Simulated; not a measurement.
# NaBr6YCs2Cl, PBE: a self-consistent calculation at fixed positions

Program: an electronic-structure code (development build), plane waves with its own PAW datasets. The cell is a crystal's, with a point defect. It was generated, and needn't be a real material.

## Input

Lengths are in Å, energies in eV and positions fractional. Keys for the starting density, mixing and convergence are left out.

```yaml
crystal:
  lattice:
    - [-0.014881, 6.284068, 6.247447]
    - [5.782449, 0.108838, 6.123728]
    - [5.589481, 5.967381, 0.301806]
  atoms:
    - { symbol: Na, position: [0.487286, 0.488364, 0.519749] }
    - { symbol: Br, position: [0.742637, 0.233279, 0.257068] }
    - { symbol: Br, position: [0.24394, 0.752415, 0.253544] }
    - { symbol: Br, position: [0.241928, 0.752497, 0.744532] }
    - { symbol: Br, position: [0.732345, 0.245761, 0.769067] }
    - { symbol: Br, position: [0.251436, 0.240484, 0.764896] }
    - { symbol: Br, position: [0.737166, 0.751401, 0.256086] }
    - { symbol: "Y", position: [0.005281, 0.991719, 0.001786] }
    - { symbol: Cs, position: [0.250323, 0.256105, 0.242422] }
    - { symbol: Cs, position: [0.742424, 0.747275, 0.757449] }
    - { symbol: Cl, position: [0.3214, 0.691801, 0.986036] }
kpoints:
  mp_grid: { grid: [3, 3, 3], shift: [0.5, 0.0, 0.5] }
magnetization:
  spin_polarized: false
scf:
  occupations: { method: fermi_dirac }
  lower_state_search: "off"
hamiltonian:
  pseudopotentials: { kind: paw }
  xc: pbe
basis:
  ecutwfc: 420
```

## Result

- Free energy: -34468.8502 eV per cell, -3133.5318 eV per atom (its zero depends on the PAW datasets)
- Energy extrapolated to zero smearing: -34468.7961 eV per cell
- Valence electrons: 87
- k-points at the start of the run: 14
- Spin: not polarised

Electrons near each atom are the smooth valence density's integral over a sphere (radii in Å: Na 1.40, Br 1.40, Y 1.40, Cs 1.40, Cl 1.28). The spheres may overlap, only waves up to 11 Å⁻¹ are summed, and the values aren't ionic charges.

| Atom | Electrons |
|---|---|
| Na 1 | 8.22 |
| Br 2 | 6.09 |
| Br 3 | 6.29 |
| Br 4 | 6.31 |
| Br 5 | 6.06 |
| Br 6 | 6.07 |
| Br 7 | 6.06 |
| Y 8 | 8.73 |
| Cs 9 | 6.67 |
| Cs 10 | 6.67 |
| Cl 11 | 6.61 |

Long-wave Fourier components of the smooth valence density, as its integral over the cell times exp(-iG·r), in electrons:

| h k l | d, Å | Re | Im |
|---|---|---|---|
| 1 0 0 | 7.002 | -3.07 | -6.36 |
| 1 1 1 | 6.980 | 6.65 | -0.08 |
| 0 1 0 | 6.835 | -0.31 | 5.49 |
| 0 0 1 | 6.535 | 7.81 | 1.38 |
| 1 0 1 | 6.057 | 12.9 | -6.38 |
| 1 1 0 | 6.021 | 20.6 | 2.03 |
| 0 1 1 | 5.689 | 12.3 | 3.52 |
| 2 1 1 | 4.431 | 13.1 | -3.34 |
| 1 -1 0 | 4.225 | 11.7 | 2.70 |
| 1 2 1 | 4.203 | 13.3 | 4.42 |
| 0 1 -1 | 4.126 | 13.4 | 5.31 |
| 1 1 2 | 4.072 | 19.7 | -0.97 |
| 1 0 -1 | 4.070 | 12.1 | -2.60 |
| 2 0 1 | 3.730 | -4.17 | 2.45 |

This state isn't known to be the ground state.
